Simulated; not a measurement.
# S8Rh4, PBE: a self-consistent calculation at fixed positions

Program: an electronic-structure code (development build), plane waves with its own PAW datasets. The cell is disordered. It was generated, and needn't be a real material.

## Input

Lengths are in Å, energies in eV and positions fractional. Keys for the starting density, mixing and convergence are left out.

```yaml
crystal:
  lattice:
    - [6.342739, -0.24964, 0.404897]
    - [-0.539469, 5.813525, -0.184843]
    - [-0.479833, 0.275387, 4.729113]
  atoms:
    - { symbol: S, position: [0.200912, 0.167634, 0.334097] }
    - { symbol: S, position: [0.459533, 0.988577, 0.140329] }
    - { symbol: S, position: [0.807323, 0.107728, 0.556674] }
    - { symbol: S, position: [0.750357, 0.263452, 0.118831] }
    - { symbol: S, position: [0.815343, 0.725639, 0.426592] }
    - { symbol: S, position: [0.772566, 0.890713, 0.993811] }
    - { symbol: S, position: [0.158494, 0.673461, 0.335705] }
    - { symbol: S, position: [0.314228, 0.426814, 0.672173] }
    - { symbol: Rh, position: [0.136111, 0.038636, 0.837663] }
    - { symbol: Rh, position: [0.492592, 0.559015, 0.134627] }
    - { symbol: Rh, position: [0.990398, 0.570047, 0.860528] }
    - { symbol: Rh, position: [0.468963, 0.843024, 0.642847] }
kpoints:
  mp_grid: { grid: [3, 3, 4], shift: [0.0, 0.0, 0.5] }
magnetization:
  spin_polarized: false
scf:
  occupations: { method: fermi_dirac }
  lower_state_search: "off"
hamiltonian:
  pseudopotentials: { kind: paw }
  xc: pbe
basis:
  ecutwfc: 420
```

## Result

- Free energy: -32820.4067 eV per cell, -2735.0339 eV per atom (its zero depends on the PAW datasets)
- Energy extrapolated to zero smearing: -32820.2624 eV per cell
- Valence electrons: 116
- k-points at the start of the run: 18
- Spin: not polarised

Electrons near each atom are the smooth valence density's integral over a sphere (radii in Å: S 1.32, Rh 1.40). The spheres may overlap, only waves up to 11 Å⁻¹ are summed, and the values aren't ionic charges.

| Atom | Electrons |
|---|---|
| S 1 | 5.44 |
| S 2 | 5.65 |
| S 3 | 5.46 |
| S 4 | 5.50 |
| S 5 | 5.53 |
| S 6 | 5.76 |
| S 7 | 5.45 |
| S 8 | 5.47 |
| Rh 9 | 16.35 |
| Rh 10 | 16.27 |
| Rh 11 | 16.20 |
| Rh 12 | 16.39 |

Long-wave Fourier components of the smooth valence density, as its integral over the cell times exp(-iG·r), in electrons:

| h k l | d, Å | Re | Im |
|---|---|---|---|
| 1 0 0 | 6.300 | -3.04 | -9.86 |
| 0 1 0 | 5.787 | 2.12 | 18.8 |
| 0 0 1 | 4.755 | 12.8 | 13.2 |
| 1 -1 0 | 4.573 | 2.25 | 5.62 |
| 1 1 0 | 4.006 | -1.74 | -14.2 |
| 1 0 -1 | 3.861 | -1.43 | -14.3 |
| 1 0 1 | 3.733 | 15.0 | 15.7 |
| 0 1 1 | 3.730 | -13.8 | 9.54 |
| 0 1 -1 | 3.620 | -4.03 | -13.7 |
| 1 -1 -1 | 3.381 | 4.12 | -0.15 |
| 1 -1 1 | 3.217 | 8.57 | -18.0 |
| 2 0 0 | 3.150 | 18.7 | -0.68 |
| 1 1 -1 | 3.066 | -2.35 | 11.9 |
| 1 1 1 | 3.062 | 12.3 | -12.4 |

This state isn't known to be the ground state.
